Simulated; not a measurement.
# FeKS2O7, a composed functional: a self-consistent calculation at fixed positions

Program: an electronic-structure code (development build), plane waves with its own PAW datasets. The cell is a crystal's, with a point defect. It was generated, and needn't be a real material.

## Input

Lengths are in Å, energies in eV and positions fractional. Keys for the starting density, mixing and convergence are left out.

```yaml
crystal:
  lattice:
    - [4.175282, 2.690166, 0.04591]
    - [4.131119, -2.62044, 0.036848]
    - [0.600172, -0.008034, -7.967092]
  atoms:
    - { symbol: Fe, position: [0.009216, 0.030856, 0.99963] }
    - { symbol: K, position: [0.000207, 0.036311, 0.496217] }
    - { symbol: S, position: [0.35633, 0.374346, 0.790249] }
    - { symbol: S, position: [0.647607, 0.638879, 0.209904] }
    - { symbol: O, position: [0.27213, 0.254722, 0.940192] }
    - { symbol: O, position: [0.778568, 0.772526, 0.059602] }
    - { symbol: O, position: [0.329713, 0.343445, 0.631902] }
    - { symbol: O, position: [0.690933, 0.699252, 0.369257] }
    - { symbol: O, position: [0.691162, 0.255033, 0.821748] }
    - { symbol: O, position: [0.752984, 0.301647, 0.172015] }
    - { symbol: O, position: [0.235775, 0.694799, 0.826003] }
kpoints:
  mp_grid: { grid: [4, 4, 3], shift: [0.0, 0.5, 0.0] }
magnetization:
  spin_polarized: true
scf:
  occupations: { method: gaussian, width: 0.0188 }
hamiltonian:
  pseudopotentials: { kind: paw }
  xc:
    exchange: { pbe: { weight: 1.0, kappa: 0.51, mu: 0.2734 } }
    correlation: { pbe: 1.0 }
basis:
  ecutwfc: 420
```

## Result

- Free energy: -11828.9409 eV per cell, -1075.3583 eV per atom (its zero depends on the PAW datasets)
- Energy extrapolated to zero smearing: -11828.9408 eV per cell
- Valence electrons: 79
- k-points at the start of the run: 24
- Spin: collinear
- Total spin moment of the cell: about 5.0 μB

Electrons near each atom are the smooth valence density's integral over a sphere (radii in Å: Fe 1.40, K 1.40, S 1.32, O 0.95). The spheres may overlap, only waves up to 11 Å⁻¹ are summed, and the values aren't ionic charges. The spin moments are the program's own, from other spheres that don't overlap.

| Atom | Electrons | Spin moment, μB |
|---|---|---|
| Fe 1 | 15.32 | 3.62 |
| K 2 | 7.79 | 0.00 |
| S 3 | 11.24 | 0.00 |
| S 4 | 8.70 | 0.03 |
| O 5 | 6.03 | 0.07 |
| O 6 | 5.79 | 0.14 |
| O 7 | 6.19 | 0.01 |
| O 8 | 6.04 | 0.04 |
| O 9 | 5.88 | 0.13 |
| O 10 | 5.85 | 0.13 |
| O 11 | 5.99 | 0.08 |

Long-wave Fourier components of the smooth valence density, as its integral over the cell times exp(-iG·r), in electrons:

| h k l | d, Å | Re | Im |
|---|---|---|---|
| 0 0 1 | 7.973 | 20.4 | 5.13 |
| 1 0 0 | 4.506 | 9.46 | 4.62 |
| 0 1 0 | 4.437 | 6.64 | -8.40 |
| 1 1 0 | 4.144 | 15.5 | 1.31 |
| 0 0 2 | 3.986 | 10.6 | 4.26 |
| 1 0 1 | 3.979 | 28.2 | -1.20 |
| 0 1 1 | 3.941 | 18.4 | -5.46 |
| 1 0 -1 | 3.869 | -12.1 | 3.56 |
| 0 1 -1 | 3.817 | -3.83 | -1.90 |
| 1 1 1 | 3.779 | -8.78 | 6.00 |
| 1 1 -1 | 3.583 | 23.1 | -4.68 |
| 1 0 2 | 3.035 | 23.7 | -4.28 |
| 0 1 2 | 3.022 | 17.4 | -0.25 |
| 1 1 2 | 2.971 | 4.21 | -1.64 |

This state isn't known to be the ground state.
